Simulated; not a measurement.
# Sb4Br8, r2SCAN: a self-consistent calculation at fixed positions

Program: an electronic-structure code (development build), plane waves with its own PAW datasets. The cell is a known structure type with other elements put in, at an estimated volume. It was generated, and needn't be a real material.

## Input

Lengths are in Å, energies in eV and positions fractional. Keys for the starting density, mixing and convergence are left out.

```yaml
crystal:
  lattice:
    - [9.255363, 0.0, 0.0]
    - [0.0, 7.797874, 0.0]
    - [0.0, 0.0, 4.637931]
  atoms:
    - { symbol: Sb, position: [0.0956, 0.2617, 0.25] }
    - { symbol: Sb, position: [0.9044, 0.7383, 0.75] }
    - { symbol: Sb, position: [0.5956, 0.2383, 0.75] }
    - { symbol: Sb, position: [0.4044, 0.7617, 0.25] }
    - { symbol: Br, position: [0.0742, 0.861, 0.25] }
    - { symbol: Br, position: [0.9258, 0.139, 0.75] }
    - { symbol: Br, position: [0.5742, 0.639, 0.75] }
    - { symbol: Br, position: [0.4258, 0.361, 0.25] }
    - { symbol: Br, position: [0.837, 0.4768, 0.25] }
    - { symbol: Br, position: [0.163, 0.5232, 0.75] }
    - { symbol: Br, position: [0.337, 0.0232, 0.75] }
    - { symbol: Br, position: [0.663, 0.9768, 0.25] }
kpoints:
  mp_grid: { grid: [2, 3, 4], shift: [0.5, 0.5, 0.0] }
magnetization:
  spin_polarized: false
scf:
  occupations: { method: gaussian, width: 0.0125 }
  lower_state_search: "off"
hamiltonian:
  pseudopotentials: { kind: paw }
  xc: r2scan
basis:
  ecutwfc: 500
```

## Result

- Free energy: -48340.4800 eV per cell, -4028.3733 eV per atom (its zero depends on the PAW datasets)
- Energy extrapolated to zero smearing: -48340.4786 eV per cell
- Valence electrons: 116
- k-points at the start of the run: 6
- Spin: not polarised

Electrons near each atom are the smooth valence density's integral over a sphere (radii in Å: Sb 1.40, Br 1.40). The spheres may overlap, only waves up to 11 Å⁻¹ are summed, and the values aren't ionic charges.

| Atom | Electrons |
|---|---|
| Sb 1 | 12.73 |
| Sb 2 | 12.73 |
| Sb 3 | 12.73 |
| Sb 4 | 12.73 |
| Br 5 | 6.05 |
| Br 6 | 6.05 |
| Br 7 | 6.05 |
| Br 8 | 6.05 |
| Br 9 | 6.02 |
| Br 10 | 6.02 |
| Br 11 | 6.02 |
| Br 12 | 6.02 |

Long-wave Fourier components of the smooth valence density, as its integral over the cell times exp(-iG·r), in electrons:

| h k l | d, Å | Re | Im |
|---|---|---|---|
| 1 1 0 | 5.963 | -1.75 | 0.00 |
| 1 -1 0 | 5.963 | -1.75 | 0.00 |
| 2 0 0 | 4.628 | 19.1 | 0.00 |
| 1 0 1 | 4.146 | -17.4 | 0.00 |
| 1 0 -1 | 4.146 | 17.4 | 0.00 |
| 2 1 0 | 3.980 | -26.9 | 0.00 |
| 2 -1 0 | 3.980 | 26.9 | 0.00 |
| 0 2 0 | 3.899 | -28.5 | 0.00 |
| 1 1 1 | 3.661 | -23.8 | 0.00 |
| 1 1 -1 | 3.661 | 23.8 | 0.00 |
| 1 -1 1 | 3.661 | 23.8 | 0.00 |
| 1 -1 -1 | 3.661 | -23.8 | 0.00 |
| 1 2 0 | 3.593 | 6.21 | 0.00 |
| 1 -2 0 | 3.593 | -6.21 | 0.00 |

This state isn't known to be the ground state.
